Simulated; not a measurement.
# Zr4O16Ge4, a composed functional: a self-consistent calculation at fixed positions

Program: an electronic-structure code (development build), plane waves with its own PAW datasets. The cell is disordered. It was generated, and needn't be a real material.

## Input

Lengths are in Å, energies in eV and positions fractional. Keys for the starting density, mixing and convergence are left out.

```yaml
crystal:
  lattice:
    - [5.881706, 0.106528, 0.77314]
    - [0.655634, 7.916794, -1.529256]
    - [-0.403964, 0.479447, 5.379376]
  atoms:
    - { symbol: Zr, position: [0.075053, 0.39182, 0.717559] }
    - { symbol: Zr, position: [0.917175, 0.84046, 0.576705] }
    - { symbol: Zr, position: [0.420251, 0.607864, 0.459166] }
    - { symbol: Zr, position: [0.69665, 0.124161, 0.291442] }
    - { symbol: O, position: [0.631393, 0.970102, 0.893532] }
    - { symbol: O, position: [0.184319, 0.549779, 0.096244] }
    - { symbol: O, position: [0.364113, 0.900627, 0.422988] }
    - { symbol: O, position: [0.002708, 0.106449, 0.930537] }
    - { symbol: O, position: [0.712166, 0.394263, 0.528506] }
    - { symbol: O, position: [0.821329, 0.849453, 0.040638] }
    - { symbol: O, position: [0.242787, 0.762008, 0.145791] }
    - { symbol: O, position: [0.728434, 0.308128, 0.909547] }
    - { symbol: O, position: [0.07403, 0.936747, 0.090806] }
    - { symbol: O, position: [0.534316, 0.378477, 0.148159] }
    - { symbol: O, position: [0.190173, 0.390903, 0.280253] }
    - { symbol: O, position: [0.462706, 0.543343, 0.981698] }
    - { symbol: O, position: [0.197503, 0.666892, 0.852975] }
    - { symbol: O, position: [0.390953, 0.969721, 0.144525] }
    - { symbol: O, position: [0.401622, 0.152644, 0.632024] }
    - { symbol: O, position: [0.922088, 0.646776, 0.960463] }
    - { symbol: Ge, position: [0.874949, 0.538317, 0.289062] }
    - { symbol: Ge, position: [0.325192, 0.198936, 0.014986] }
    - { symbol: Ge, position: [0.320462, 0.89335, 0.795792] }
    - { symbol: Ge, position: [0.148492, 0.105601, 0.388039] }
kpoints:
  mp_grid: { grid: [3, 3, 4], shift: [0.5, 0.5, 0.0] }
magnetization:
  spin_polarized: false
scf:
  occupations: { method: fermi_dirac }
  lower_state_search: "off"
hamiltonian:
  pseudopotentials: { kind: paw }
  xc: { exchange: pbe, correlation: vwn5 }
basis:
  ecutwfc: 420
```

## Result

- Free energy: -43392.4859 eV per cell, -1808.0202 eV per atom (its zero depends on the PAW datasets)
- Energy extrapolated to zero smearing: -43392.2636 eV per cell
- Valence electrons: 200
- k-points at the start of the run: 19
- Spin: not polarised

Electrons near each atom are the smooth valence density's integral over a sphere (radii in Å: Zr 1.40, O 0.95, Ge 1.40). The spheres may overlap, only waves up to 11 Å⁻¹ are summed, and the values aren't ionic charges.

| Atom | Electrons |
|---|---|
| Zr 1 | 9.92 |
| Zr 2 | 9.93 |
| Zr 3 | 9.90 |
| Zr 4 | 9.83 |
| O 5 | 5.63 |
| O 6 | 5.69 |
| O 7 | 5.71 |
| O 8 | 5.59 |
| O 9 | 5.62 |
| O 10 | 5.51 |
| O 11 | 5.61 |
| O 12 | 5.48 |
| O 13 | 5.68 |
| O 14 | 5.61 |
| O 15 | 5.70 |
| O 16 | 5.48 |
| O 17 | 5.69 |
| O 18 | 5.80 |
| O 19 | 5.66 |
| O 20 | 5.62 |
| Ge 21 | 13.19 |
| Ge 22 | 13.46 |
| Ge 23 | 13.53 |
| Ge 24 | 13.48 |

Long-wave Fourier components of the smooth valence density, as the integral over the cell of the density times exp(-iG·r), in electrons:

| h k l | d, Å | Re | Im |
|---|---|---|---|
| 0 1 0 | 8.017 | 9.01 | -1.67 |
| 1 0 0 | 5.905 | 5.46 | -30.2 |
| 0 0 1 | 5.373 | 18.8 | -15.1 |
| 1 1 0 | 4.947 | -3.43 | -5.96 |
| 0 1 -1 | 4.714 | 10.5 | -5.59 |
| 1 -1 0 | 4.583 | -9.38 | -20.5 |
| 0 1 1 | 4.249 | -2.72 | 8.84 |
| 1 0 1 | 4.110 | 0.28 | -8.78 |
| 0 2 0 | 4.009 | 16.6 | -1.22 |
| 1 0 -1 | 3.850 | -5.81 | -6.01 |
| 1 -1 1 | 3.703 | -8.76 | -10.5 |
| 1 1 -1 | 3.665 | -2.20 | 16.6 |
| 1 1 1 | 3.614 | -1.10 | 16.5 |
| 1 2 0 | 3.447 | -6.66 | 1.65 |

This state isn't known to be the ground state.
